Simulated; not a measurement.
# YbP, r2SCAN: a self-consistent calculation at fixed positions

Program: an electronic-structure code (development build), plane waves with its own PAW datasets. The cell is a known structure type with other elements put in, at an estimated volume. It was generated, and needn't be a real material.

## Input

Lengths are in Å, energies in eV and positions fractional. Keys for the starting density, mixing and convergence are left out.

```yaml
crystal:
  lattice:
    - [0.0, 2.732611, 2.732611]
    - [2.732611, 0.0, 2.732611]
    - [2.732611, 2.732611, 0.0]
  atoms:
    - { symbol: Yb, position: [0.0, 0.0, 0.0] }
    - { symbol: P, position: [0.5, 0.5, 0.5] }
kpoints:
  mp_grid: { grid: [6, 6, 6], shift: [0.0, 0.0, 0.0] }
magnetization:
  spin_polarized: false
scf:
  occupations: { method: fermi_dirac }
  lower_state_search: standard
hamiltonian:
  pseudopotentials: { kind: paw }
  xc: r2scan
basis:
  ecutwfc: 500
```

## Result

- Free energy: -14567.8573 eV per cell, -7283.9287 eV per atom (its zero depends on the PAW datasets)
- Energy extrapolated to zero smearing: -14567.7938 eV per cell
- Valence electrons: 29
- k-points at the start of the run: 16
- Spin: not polarised

Electrons near each atom are the smooth valence density's integral over a sphere (radii in Å: Yb 1.40, P 1.39). The spheres may overlap, only waves up to 11 Å⁻¹ are summed, and the values aren't ionic charges.

| Atom | Electrons |
|---|---|
| Yb 1 | 22.15 |
| P 2 | 4.71 |

Long-wave Fourier components of the smooth valence density, as its integral over the cell times exp(-iG·r), in electrons:

| h k l | d, Å | Re | Im |
|---|---|---|---|
| 0 0 1 | 3.155 | 14.8 | 0.00 |
| 0 1 0 | 3.155 | 14.8 | 0.00 |
| 1 0 0 | 3.155 | 14.8 | 0.00 |
| 1 1 1 | 3.155 | 14.8 | 0.00 |
| 0 1 1 | 2.733 | 16.9 | 0.00 |
| 1 0 1 | 2.733 | 16.9 | 0.00 |
| 1 1 0 | 2.733 | 16.9 | 0.00 |
| 0 1 -1 | 1.932 | 11.6 | 0.00 |
| 1 0 -1 | 1.932 | 11.6 | 0.00 |
| 1 1 2 | 1.932 | 11.6 | 0.00 |
| 1 2 1 | 1.932 | 11.6 | 0.00 |
| 1 -1 0 | 1.932 | 11.6 | 0.00 |
| 2 1 1 | 1.932 | 11.6 | 0.00 |
| 0 1 2 | 1.648 | 9.41 | 0.00 |

This state isn't known to be the ground state.
